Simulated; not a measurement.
# Cl8SbPb3, r2SCAN: a self-consistent calculation at fixed positions

Program: an electronic-structure code (development build), plane waves with its own PAW datasets. The cell is a slab in vacuum. It was generated, and needn't be a real material.

## Input

Lengths are in Å, energies in eV and positions fractional. Keys for the starting density, mixing and convergence are left out.

```yaml
crystal:
  lattice:
    - [6.826505, 0.0, 0.0]
    - [1.141307, -6.751067, 0.0]
    - [0.0, 0.0, 15.495919]
  atoms:
    - { symbol: Cl, position: [0.228489, 0.578018, 0.296098] }
    - { symbol: Cl, position: [0.800844, 0.571323, 0.361117] }
    - { symbol: Cl, position: [0.250568, 0.879245, 0.088871] }
    - { symbol: Cl, position: [0.775127, 0.17654, 0.093002] }
    - { symbol: Cl, position: [0.711108, 0.759288, 0.040225] }
    - { symbol: Cl, position: [0.295466, 0.322925, 0.11168] }
    - { symbol: Sb, position: [0.503247, 0.024716, 0.08631] }
    - { symbol: Pb, position: [0.008766, 0.061489, 0.318499] }
    - { symbol: Pb, position: [0.224769, 0.760035, 0.409127] }
    - { symbol: Pb, position: [0.746604, 0.423038, 0.248872] }
    - { symbol: Cl, position: [0.473901, 0.186303, 0.432997] }
    - { symbol: Cl, position: [0.510484, 0.910321, 0.237325] }
kpoints:
  mp_grid: { grid: [3, 3, 1], shift: [0.5, 0.5, 0.0] }
magnetization:
  spin_polarized: false
scf:
  occupations: { method: fermi_dirac }
  lower_state_search: "off"
hamiltonian:
  pseudopotentials: { kind: paw }
  xc: r2scan
basis:
  ecutwfc: 500
```

## Result

- Free energy: -50932.0822 eV per cell, -4244.3402 eV per atom (its zero depends on the PAW datasets)
- Energy extrapolated to zero smearing: -50932.0062 eV per cell
- Valence electrons: 113
- k-points at the start of the run: 5
- Spin: not polarised

Electrons near each atom are the smooth valence density's integral over a sphere (radii in Å: Cl 1.28, Sb 1.40, Pb 1.40). The spheres may overlap, only waves up to 11 Å⁻¹ are summed, and the values aren't ionic charges.

| Atom | Electrons |
|---|---|
| Cl 1 | 6.44 |
| Cl 2 | 6.52 |
| Cl 3 | 6.41 |
| Cl 4 | 6.32 |
| Cl 5 | 6.31 |
| Cl 6 | 6.26 |
| Sb 7 | 13.56 |
| Pb 8 | 11.94 |
| Pb 9 | 12.24 |
| Pb 10 | 12.27 |
| Cl 11 | 6.10 |
| Cl 12 | 6.23 |

Long-wave Fourier components of the smooth valence density, as its integral over the cell times exp(-iG·r), in electrons:

| h k l | d, Å | Re | Im |
|---|---|---|---|
| 0 0 1 | 15.496 | 6.75 | -75.5 |
| 0 0 2 | 7.748 | -5.42 | 1.19 |
| 0 1 0 | 6.751 | 15.5 | 2.17 |
| 1 0 0 | 6.731 | -11.5 | -1.17 |
| 0 1 1 | 6.189 | 11.5 | -11.3 |
| 0 1 -1 | 6.189 | 14.2 | -0.66 |
| 1 0 1 | 6.174 | -13.9 | 12.9 |
| 1 0 -1 | 6.174 | -16.8 | 7.84 |
| 1 1 0 | 5.222 | 3.99 | -7.29 |
| 0 0 3 | 5.165 | 16.6 | -27.7 |
| 0 1 2 | 5.090 | 1.93 | -6.20 |
| 0 1 -2 | 5.090 | 24.5 | 18.4 |
| 1 0 2 | 5.081 | -5.40 | 11.9 |
| 1 0 -2 | 5.081 | -18.5 | -29.0 |

This state isn't known to be the ground state.
